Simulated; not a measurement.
# Pb8Ti4, a composed functional: a self-consistent calculation at fixed positions

Program: an electronic-structure code (development build), plane waves with its own PAW datasets. The cell is a known structure type with other elements put in, then strained and with its atoms displaced. It was generated, and needn't be a real material.

## Input

Lengths are in Å, energies in eV and positions fractional. Keys for the starting density, mixing and convergence are left out.

```yaml
crystal:
  lattice:
    - [-5.840437, 0.075919, 0.11044]
    - [2.733567, -0.117475, 9.790198]
    - [2.852301, 5.309721, -0.097309]
  atoms:
    - { symbol: Pb, position: [0.980391, 0.080979, 0.2066] }
    - { symbol: Pb, position: [0.200303, 0.415749, 0.245892] }
    - { symbol: Pb, position: [0.92024, 0.906542, 0.742658] }
    - { symbol: Pb, position: [0.805916, 0.596698, 0.742726] }
    - { symbol: Pb, position: [0.480965, 0.273434, 0.921231] }
    - { symbol: Pb, position: [0.837737, 0.263239, 0.591018] }
    - { symbol: Pb, position: [0.513191, 0.757603, 0.062548] }
    - { symbol: Pb, position: [0.237238, 0.737593, 0.406257] }
    - { symbol: Ti, position: [0.482535, 0.003691, 0.246232] }
    - { symbol: Ti, position: [0.751285, 0.515134, 0.247068] }
    - { symbol: Ti, position: [0.508627, 0.990605, 0.762997] }
    - { symbol: Ti, position: [0.24959, 0.510123, 0.758479] }
kpoints:
  mp_grid: { grid: [4, 2, 4], shift: [0.5, 0.5, 0.5] }
magnetization:
  spin_polarized: false
scf:
  occupations: { method: fermi_dirac }
  lower_state_search: "off"
hamiltonian:
  pseudopotentials: { kind: paw }
  xc: { exchange: { pbe: 0.89, b88: 0.11 }, correlation: lda }
basis:
  ecutwfc: 420
```

## Result

- Free energy: -106157.0963 eV per cell, -8846.4247 eV per atom (its zero depends on the PAW datasets)
- Energy extrapolated to zero smearing: -106156.9053 eV per cell
- Valence electrons: 160
- k-points at the start of the run: 16
- Spin: not polarised

Electrons near each atom are the smooth valence density's integral over a sphere (radii in Å: Pb 1.40, Ti 1.40). The spheres may overlap, only waves up to 11 Å⁻¹ are summed, and the values aren't ionic charges.

| Atom | Electrons |
|---|---|
| Pb 1 | 12.13 |
| Pb 2 | 12.09 |
| Pb 3 | 12.13 |
| Pb 4 | 12.14 |
| Pb 5 | 12.11 |
| Pb 6 | 12.09 |
| Pb 7 | 12.20 |
| Pb 8 | 12.14 |
| Ti 9 | 10.72 |
| Ti 10 | 10.76 |
| Ti 11 | 10.78 |
| Ti 12 | 10.82 |

Long-wave Fourier components of the smooth valence density, as its integral over the cell times exp(-iG·r), in electrons:

| h k l | d, Å | Re | Im |
|---|---|---|---|
| 0 1 0 | 9.839 | -3.06 | 4.08 |
| 0 0 1 | 5.346 | 5.55 | 1.24 |
| 1 0 0 | 5.041 | -7.09 | 3.95 |
| 1 -1 0 | 4.978 | -11.8 | 10.7 |
| 1 0 -1 | 4.956 | -7.12 | -1.10 |
| 0 2 0 | 4.920 | 15.1 | 1.96 |
| 1 -1 -1 | 4.859 | 8.01 | -3.59 |
| 0 1 -1 | 4.731 | 5.19 | -0.65 |
| 0 1 1 | 4.665 | 0.98 | -1.97 |
| 1 1 0 | 4.117 | -3.54 | 0.94 |
| 1 1 -1 | 4.092 | 8.98 | 6.46 |
| 1 -2 0 | 4.015 | -4.74 | 6.75 |
| 1 -2 -1 | 3.933 | -5.02 | 1.14 |
| 0 2 -1 | 3.650 | 5.39 | 3.99 |

This state isn't known to be the ground state.
